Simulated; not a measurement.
# PdCoO2, PBE: a self-consistent calculation at fixed positions

Program: an electronic-structure code (development build), plane waves with its own PAW datasets. The cell is strained, with displaced atoms. It was generated, and needn't be a real material.

## Input

Lengths are in Å, energies in eV and positions fractional. Keys for the starting density, mixing and convergence are left out.

```yaml
crystal:
  lattice:
    - [1.335402, 2.449571, -0.059532]
    - [-1.433301, 2.506093, -0.032751]
    - [-0.023471, -1.763503, 6.027895]
  atoms:
    - { symbol: Pd, position: [0.980566, 0.013637, 0.015891], spin: 1, spin_axis: [1.0, 0.0, 0.0] }
    - { symbol: Co, position: [0.507676, 0.445356, 0.501989], spin: 3, spin_axis: [1.0, 0.0, 0.0] }
    - { symbol: O, position: [0.026928, 0.19353, 0.358209] }
    - { symbol: O, position: [0.91772, 0.929589, 0.664561] }
kpoints:
  mp_grid: { grid: [8, 7, 3], shift: [0.5, 0.0, 0.0] }
magnetization:
  noncollinear: true
  spin_orbit: false
  spin_spiral: { q: [0.0, 0.0, 0.5] }
scf:
  occupations: { method: fermi_dirac }
hamiltonian:
  pseudopotentials: { kind: paw }
  xc: pbe
basis:
  ecutwfc: 420
```

## Result

- Free energy: -13230.6933 eV per cell, -3307.6733 eV per atom (its zero depends on the PAW datasets)
- Energy extrapolated to zero smearing: -13230.6446 eV per cell
- Valence electrons: 47
- k-points at the start of the run: 84
- Spin: spinor wavefunctions, with every site's spin moment under 0.01 μB

Electrons near each atom are the smooth valence density's integral over a sphere (radii in Å: Pd 1.40, Co 1.39, O 0.95). The spheres may overlap, only waves up to 11 Å⁻¹ are summed, and the values aren't ionic charges.

| Atom | Electrons |
|---|---|
| Pd 1 | 17.27 |
| Co 2 | 19.00 |
| O 3 | 5.87 |
| O 4 | 5.76 |

Long-wave Fourier components of the smooth valence density, as its integral over the cell times exp(-iG·r), in electrons:

| h k l | d, Å | Re | Im |
|---|---|---|---|
| 0 0 1 | 5.993 | -5.93 | -0.93 |
| 0 0 2 | 2.997 | 20.9 | -2.21 |
| 1 1 -1 | 2.465 | 2.89 | -2.65 |
| 0 1 0 | 2.435 | 3.74 | -6.47 |
| 0 1 -1 | 2.372 | 20.9 | 3.42 |
| 1 1 0 | 2.364 | 22.3 | 2.88 |
| 1 0 0 | 2.343 | 4.89 | 2.81 |
| 1 0 -1 | 2.316 | 17.7 | 1.15 |
| 1 1 -2 | 2.204 | 11.3 | 5.75 |
| 0 1 1 | 2.156 | 11.8 | 4.71 |
| 1 0 1 | 2.069 | 12.5 | -0.98 |
| 0 1 -2 | 2.030 | -7.02 | -1.26 |
| 1 0 -2 | 2.014 | -6.16 | 1.39 |
| 1 1 1 | 2.004 | -7.43 | -1.51 |

This state isn't known to be the ground state.
